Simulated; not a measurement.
# Cu2Ce2Sn2, PBE: a self-consistent calculation at fixed positions

Program: an electronic-structure code (development build), plane waves with its own PAW datasets. The cell matches entry 1528232 of the Crystallography Open Database, at 1.000 times its volume per atom.

## Input

Lengths are in Å, energies in eV and positions fractional. Keys for the starting density, mixing and convergence are left out.

```yaml
crystal:
  lattice:
    - [2.291263, 3.96858, 0.0]
    - [-2.291263, 3.96858, 0.0]
    - [0.0, 0.0, 7.864187]
  atoms:
    - { symbol: Cu, position: [0.3333, 0.3334, 0.25] }
    - { symbol: Cu, position: [0.6666, 0.6667, 0.75] }
    - { symbol: Ce, position: [0.0, 0.0, 0.0] }
    - { symbol: Ce, position: [0.0, 0.0, 0.5] }
    - { symbol: Sn, position: [0.3333, 0.3334, 0.75] }
    - { symbol: Sn, position: [0.6666, 0.6667, 0.25] }
kpoints:
  mp_grid: { grid: [5, 5, 3], shift: [0.0, 0.0, 0.0] }
magnetization:
  spin_polarized: false
scf:
  occupations: { method: fermi_dirac }
  lower_state_search: "off"
hamiltonian:
  pseudopotentials: { kind: paw }
  xc: pbe
basis:
  ecutwfc: 420
```

## Result

- Free energy: -38452.9095 eV per cell, -6408.8182 eV per atom (its zero depends on the PAW datasets)
- Energy extrapolated to zero smearing: -38452.6442 eV per cell
- Valence electrons: 90
- k-points at the start of the run: 18
- Spin: not polarised

Electrons near each atom are the smooth valence density's integral over a sphere (radii in Å: Cu 1.40, Ce 1.40, Sn 1.40). The spheres may overlap, only waves up to 11 Å⁻¹ are summed, and the values aren't ionic charges.

| Atom | Electrons |
|---|---|
| Cu 1 | 18.47 |
| Cu 2 | 18.47 |
| Ce 3 | 9.26 |
| Ce 4 | 9.26 |
| Sn 5 | 12.50 |
| Sn 6 | 12.50 |

Long-wave Fourier components of the smooth valence density, as its integral over the cell times exp(-iG·r), in electrons:

| h k l | d, Å | Re | Im |
|---|---|---|---|
| 0 1 0 | 3.969 | -12.9 | 0.01 |
| 1 0 0 | 3.969 | -12.9 | -0.01 |
| 1 1 0 | 3.969 | -12.9 | 0.00 |
| 0 0 2 | 3.932 | -39.0 | 0.00 |
| 0 1 1 | 3.543 | -10.8 | 0.00 |
| 0 1 -1 | 3.543 | 10.8 | 0.00 |
| 1 0 1 | 3.543 | -10.8 | 0.00 |
| 1 0 -1 | 3.543 | 10.8 | 0.00 |
| 1 1 1 | 3.543 | 10.8 | 0.00 |
| 1 1 -1 | 3.543 | -10.8 | 0.00 |
| 0 1 2 | 2.793 | 29.6 | -0.01 |
| 0 1 -2 | 2.793 | 29.6 | -0.01 |
| 1 0 2 | 2.793 | 29.6 | 0.01 |
| 1 0 -2 | 2.793 | 29.6 | 0.01 |

This state isn't known to be the ground state.
